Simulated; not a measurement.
# CdMgC2F6, a composed functional: a self-consistent calculation at fixed positions

Program: an electronic-structure code (development build), plane waves with its own PAW datasets. The cell is a known structure type with other elements put in, at an estimated volume. It was generated, and needn't be a real material.

## Input

Lengths are in Å, energies in eV and positions fractional. Keys for the starting density, mixing and convergence are left out.

```yaml
crystal:
  lattice:
    - [2.493217, 4.318376, 0.0]
    - [-2.493217, 4.318376, 0.0]
    - [0.0, -2.878917, 5.442249]
  atoms:
    - { symbol: Cd, position: [0.0, 0.0, 0.0] }
    - { symbol: Mg, position: [0.5, 0.5, 0.5] }
    - { symbol: C, position: [0.2435, 0.2435, 0.7305] }
    - { symbol: C, position: [0.7565, 0.7565, 0.2695] }
    - { symbol: F, position: [0.7618, 0.7662, 0.8367] }
    - { symbol: F, position: [0.3087, 0.7618, 0.8367] }
    - { symbol: F, position: [0.7662, 0.3087, 0.8367] }
    - { symbol: F, position: [0.2382, 0.2338, 0.1633] }
    - { symbol: F, position: [0.6913, 0.2382, 0.1633] }
    - { symbol: F, position: [0.2338, 0.6913, 0.1633] }
kpoints:
  mp_grid: { grid: [4, 4, 4], shift: [0.0, 0.0, 0.5] }
magnetization:
  spin_polarized: false
scf:
  occupations: { method: fermi_dirac }
  lower_state_search: "off"
hamiltonian:
  pseudopotentials: { kind: paw }
  xc: { exchange: r2scan, correlation: pbe }
basis:
  ecutwfc: 500
```

## Result

- Free energy: -15532.5532 eV per cell, -1553.2553 eV per atom (its zero depends on the PAW datasets)
- Energy extrapolated to zero smearing: -15532.3915 eV per cell
- Valence electrons: 80
- k-points at the start of the run: 12
- Spin: not polarised

Electrons near each atom are the smooth valence density's integral over a sphere (radii in Å: Cd 1.40, Mg 1.40, C 1.06, F 0.96). The spheres may overlap, only waves up to 11 Å⁻¹ are summed, and the values aren't ionic charges.

| Atom | Electrons |
|---|---|
| Cd 1 | 21.50 |
| Mg 2 | 8.69 |
| C 3 | 2.80 |
| C 4 | 2.80 |
| F 5 | 6.83 |
| F 6 | 6.83 |
| F 7 | 6.83 |
| F 8 | 6.83 |
| F 9 | 6.83 |
| F 10 | 6.83 |

Long-wave Fourier components of the smooth valence density, as its integral over the cell times exp(-iG·r), in electrons:

| h k l | d, Å | Re | Im |
|---|---|---|---|
| 0 0 1 | 5.442 | 28.4 | 0.00 |
| 1 0 0 | 4.175 | 5.88 | 0.00 |
| 0 1 0 | 4.175 | 5.88 | 0.00 |
| 1 1 -1 | 4.175 | 5.88 | 0.00 |
| 1 0 -1 | 3.817 | 27.5 | 0.00 |
| 1 1 0 | 3.817 | 27.5 | 0.00 |
| 0 1 -1 | 3.817 | 27.5 | 0.00 |
| 1 0 1 | 2.966 | 13.0 | 0.00 |
| 0 1 1 | 2.966 | 13.0 | 0.00 |
| 1 1 -2 | 2.966 | 13.0 | 0.00 |
| 0 0 2 | 2.721 | 1.43 | 0.00 |
| 1 0 -2 | 2.605 | 16.5 | 0.00 |
| 1 1 1 | 2.605 | 16.5 | 0.00 |
| 0 1 -2 | 2.605 | 16.5 | 0.00 |

This state isn't known to be the ground state.
